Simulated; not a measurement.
# Mn4O8H4, PBEsol: a self-consistent calculation at fixed positions

Program: an electronic-structure code (development build), plane waves with its own PAW datasets. The cell matches entry 9009773 of the Crystallography Open Database, at 1.010 times its volume per atom.

## Input

Lengths are in Å, energies in eV and positions fractional. Keys for the starting density, mixing and convergence are left out.

```yaml
crystal:
  lattice:
    - [10.70230421, 0.0, 0.0]
    - [0.0, 2.88050205, 0.0]
    - [0.0, 0.0, 4.56907222]
  atoms:
    - { symbol: Mn, position: [0.14014, 0.25, 0.94986] }
    - { symbol: Mn, position: [0.35986, 0.75, 0.44986] }
    - { symbol: Mn, position: [0.64014, 0.25, 0.55014] }
    - { symbol: Mn, position: [0.85986, 0.75, 0.05014] }
    - { symbol: O, position: [0.81348, 0.25, 0.2989] }
    - { symbol: O, position: [0.68652, 0.75, 0.7989] }
    - { symbol: O, position: [0.31348, 0.25, 0.2011] }
    - { symbol: O, position: [0.18652, 0.75, 0.7011] }
    - { symbol: O, position: [0.92983, 0.25, 0.8053] }
    - { symbol: O, position: [0.57017, 0.75, 0.3053] }
    - { symbol: O, position: [0.42983, 0.25, 0.6947] }
    - { symbol: O, position: [0.07017, 0.75, 0.1947] }
    - { symbol: H, position: [0.901, 0.25, 0.641] }
    - { symbol: H, position: [0.599, 0.75, 0.141] }
    - { symbol: H, position: [0.401, 0.25, 0.859] }
    - { symbol: H, position: [0.099, 0.75, 0.359] }
kpoints:
  mp_grid: { grid: [2, 6, 4], shift: [0.0, 0.5, 0.0] }
magnetization:
  spin_polarized: false
scf:
  occupations: { method: fermi_dirac }
  lower_state_search: "off"
hamiltonian:
  pseudopotentials: { kind: paw }
  xc: pbesol
basis:
  ecutwfc: 420
```

## Result

- Free energy: -20017.1322 eV per cell, -1251.0708 eV per atom (its zero depends on the PAW datasets)
- Energy extrapolated to zero smearing: -20016.7547 eV per cell
- Valence electrons: 112
- k-points at the start of the run: 18
- Spin: not polarised

Electrons near each atom are the smooth valence density's integral over a sphere (radii in Å: Mn 1.40, O 0.95, H 0.66). The spheres may overlap, only waves up to 11 Å⁻¹ are summed, and the values aren't ionic charges.

| Atom | Electrons |
|---|---|
| Mn 1 | 15.14 |
| Mn 2 | 15.14 |
| Mn 3 | 15.14 |
| Mn 4 | 15.14 |
| O 5 | 5.62 |
| O 6 | 5.62 |
| O 7 | 5.62 |
| O 8 | 5.62 |
| O 9 | 6.01 |
| O 10 | 6.01 |
| O 11 | 6.01 |
| O 12 | 6.01 |
| H 13 | 1.57 |
| H 14 | 1.57 |
| H 15 | 1.57 |
| H 16 | 1.57 |

Long-wave Fourier components of the smooth valence density, as its integral over the cell times exp(-iG·r), in electrons:

| h k l | d, Å | Re | Im |
|---|---|---|---|
| 2 0 0 | 5.351 | -10.3 | 0.00 |
| 1 0 1 | 4.202 | 31.8 | 0.00 |
| 1 0 -1 | 4.202 | 31.8 | 0.00 |
| 2 0 1 | 3.475 | 10.8 | 0.00 |
| 2 0 -1 | 3.475 | -10.8 | 0.00 |
| 3 0 1 | 2.812 | -26.5 | 0.00 |
| 3 0 -1 | 2.812 | -26.5 | 0.00 |
| 4 0 0 | 2.676 | -40.6 | 0.00 |
| 2 1 0 | 2.536 | -11.2 | 0.00 |
| 2 -1 0 | 2.536 | 11.2 | 0.00 |
| 0 1 1 | 2.437 | 12.5 | 0.00 |
| 0 1 -1 | 2.437 | -12.5 | 0.00 |
| 1 1 1 | 2.376 | -28.2 | 0.00 |
| 1 1 -1 | 2.376 | -28.2 | 0.00 |

This state isn't known to be the ground state.
